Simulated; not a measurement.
# Br6Al2, a composed functional: a self-consistent calculation at fixed positions

Program: an electronic-structure code (development build), plane waves with its own PAW datasets. The cell is a known structure type with other elements put in, at an estimated volume. It was generated, and needn't be a real material.

## Input

Lengths are in Å, energies in eV and positions fractional. Keys for the starting density, mixing and convergence are left out.

```yaml
crystal:
  lattice:
    - [3.062463, 5.299501, 0.0]
    - [3.062463, -5.299501, 0.0]
    - [1.993998, 0.0, -6.046993]
  atoms:
    - { symbol: Br, position: [0.42689, 0.06951, 0.2248] }
    - { symbol: Br, position: [0.93049, 0.57311, 0.7752] }
    - { symbol: Br, position: [0.57311, 0.93049, 0.7752] }
    - { symbol: Br, position: [0.06951, 0.42689, 0.2248] }
    - { symbol: Br, position: [0.2147, 0.2147, 0.7737] }
    - { symbol: Br, position: [0.7853, 0.7853, 0.2263] }
    - { symbol: Al, position: [0.1662, 0.8338, 0.0] }
    - { symbol: Al, position: [0.8338, 0.1662, 0.0] }
kpoints:
  mp_grid: { grid: [2, 2, 2], shift: [0, 0, 0] }
magnetization:
  spin_polarized: false
scf:
  occupations: { method: fermi_dirac }
hamiltonian:
  pseudopotentials: { kind: paw }
  xc:
    exchange: hjs_pbesol
    correlation: pbesol
    exx: { coeff: 0.247, omega: 0.268 }
basis:
  ecutwfc: 420
```

## Result

The hybrid ran on the mesh above. Its free energy and density were then corrected to a 4×4×3 mesh, by adding the change that a PBEsol run showed between the two meshes.

- Free energy: -17573.9213 eV per cell, -2196.7402 eV per atom (its zero depends on the PAW datasets)
- Valence electrons: 48
- k-points at the start of the run: 6
- Spin: not polarised

Electrons near each atom are the smooth valence density's integral over a sphere (radii in Å: Br 1.40, Al 1.40). The spheres may overlap, only waves up to 11 Å⁻¹ are summed, and the values aren't ionic charges.

| Atom | Electrons |
|---|---|
| Br 1 | 6.24 |
| Br 2 | 6.24 |
| Br 3 | 6.24 |
| Br 4 | 6.24 |
| Br 5 | 6.24 |
| Br 6 | 6.24 |
| Al 7 | 2.57 |
| Al 8 | 2.57 |

Long-wave Fourier components of the smooth valence density, as the integral over the cell of the density times exp(-iG·r), in electrons:

| h k l | d, Å | Re | Im |
|---|---|---|---|
| 0 0 1 | 6.047 | 9.02 | 0.00 |
| 1 -1 0 | 5.300 | -4.21 | 0.00 |
| 0 1 0 | 5.099 | 3.89 | 0.00 |
| 1 0 0 | 5.099 | 3.89 | 0.00 |
| 0 1 1 | 4.564 | 2.66 | 0.00 |
| 1 0 1 | 4.564 | 2.66 | 0.00 |
| 1 -1 1 | 3.986 | -1.39 | 0.00 |
| 1 -1 -1 | 3.986 | -1.39 | 0.00 |
| 0 1 -1 | 3.458 | 0.16 | 0.00 |
| 1 0 -1 | 3.458 | 0.16 | 0.00 |
| 0 0 2 | 3.023 | -15.5 | 0.00 |
| 1 -2 0 | 3.020 | 0.29 | 0.00 |
| 2 -1 0 | 3.020 | 0.29 | 0.00 |
| 1 1 1 | 3.016 | 0.44 | 0.00 |

This state isn't known to be the ground state.
